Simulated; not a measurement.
# Hf2F6Fe2, PBE +U: a self-consistent calculation at fixed positions

Program: an electronic-structure code (development build), plane waves with its own PAW datasets. The cell is a known structure type with other elements put in, at an estimated volume. It was generated, and needn't be a real material.

## Input

Lengths are in Å, energies in eV and positions fractional. Keys for the starting density, mixing and convergence are left out.

```yaml
crystal:
  lattice:
    - [-2.6982222, 2.6982222, 3.61109733]
    - [2.6982222, -2.6982222, 3.61109733]
    - [2.6982222, 2.6982222, -3.61109733]
  symmetry: { detect: false, time_reversal: true }
  atoms:
    - { symbol: Hf, position: [0.0, 0.0, 0.0] }
    - { symbol: Hf, position: [0.5, 0.5, 0.0] }
    - { symbol: F, position: [0.72768, 0.22768, 0.95536] }
    - { symbol: F, position: [0.22768, 0.27232, 0.5] }
    - { symbol: F, position: [0.27232, 0.77232, 0.04464] }
    - { symbol: F, position: [0.77232, 0.72768, 0.5] }
    - { symbol: Fe, position: [0.5, 0.0, 0.5], spin: 4.0 }
    - { symbol: Fe, position: [0.0, 0.5, 0.5], spin: 4.0 }
    - { symbol: F, position: [0.75, 0.25, 0.5] }
    - { symbol: F, position: [0.25, 0.75, 0.5] }
kpoints:
  mp_grid: { grid: [4, 4, 5], shift: [0.5, 0.5, 0.0] }
magnetization:
  spin_polarized: true
scf:
  occupations: { method: cold, width: 0.022 }
  lower_state_search: standard
hamiltonian:
  pseudopotentials: { kind: paw }
  xc: pbe
  hubbard:
    projectors: all-electron-ortho-atomic
    sites:
      - { species: Fe, l: d, u_eff: 5.84 }
      - { species: F, l: p, u_eff: 0.0 }
    v: [{ species: [Fe, F], l: [d, p], v: 0.43, r_cut: 2.085 }]
basis:
  ecutwfc: 420
```

## Result

- Free energy: -45236.1721 eV per cell, -4523.6172 eV per atom (its zero depends on the PAW datasets)
- Energy extrapolated to zero smearing: -45236.1720 eV per cell
- Valence electrons: 126
- k-points at the start of the run: 40
- Spin: collinear
- Total spin moment of the cell: about 0.0 μB

Electrons near each atom are the smooth valence density's integral over a sphere (radii in Å: Hf 1.40, F 0.96, Fe 1.40). The spheres may overlap, only waves up to 11 Å⁻¹ are summed, and the values aren't ionic charges. The spin moments are the program's own, from other spheres that don't overlap.

| Atom | Electrons | Spin moment, μB |
|---|---|---|
| Hf 1 | 25.08 | 0.00 |
| Hf 2 | 25.08 | 0.00 |
| F 3 | 7.05 | -0.03 |
| F 4 | 7.05 | 0.03 |
| F 5 | 7.05 | -0.03 |
| F 6 | 7.05 | 0.03 |
| Fe 7 | 18.16 | 0.77 |
| Fe 8 | 18.16 | -0.77 |
| F 9 | 6.87 | 0.00 |
| F 10 | 6.87 | 0.00 |

Long-wave Fourier components of the smooth valence density, as its integral over the cell times exp(-iG·r), in electrons:

| h k l | d, Å | Re | Im |
|---|---|---|---|
| 0 0 1 | 3.816 | 1.65 | 0.00 |
| 1 -1 0 | 3.816 | 1.70 | 0.00 |
| 1 1 -1 | 3.611 | 74.7 | 0.00 |
| 1 -1 1 | 2.698 | 45.2 | 0.00 |
| 1 -1 -1 | 2.698 | 45.2 | 0.00 |
| 0 2 -1 | 2.623 | 19.8 | 0.00 |
| 1 1 0 | 2.623 | 19.8 | 0.00 |
| 1 1 -2 | 2.623 | 19.8 | 0.00 |
| 2 0 -1 | 2.623 | 19.8 | 0.00 |
| 0 1 1 | 2.289 | 4.88 | 0.00 |
| 0 1 -2 | 2.289 | -4.88 | 0.00 |
| 1 0 1 | 2.289 | -4.88 | 0.00 |
| 1 0 -2 | 2.289 | 4.88 | 0.00 |
| 1 -2 0 | 2.289 | -4.88 | 0.00 |

This state isn't known to be the ground state.
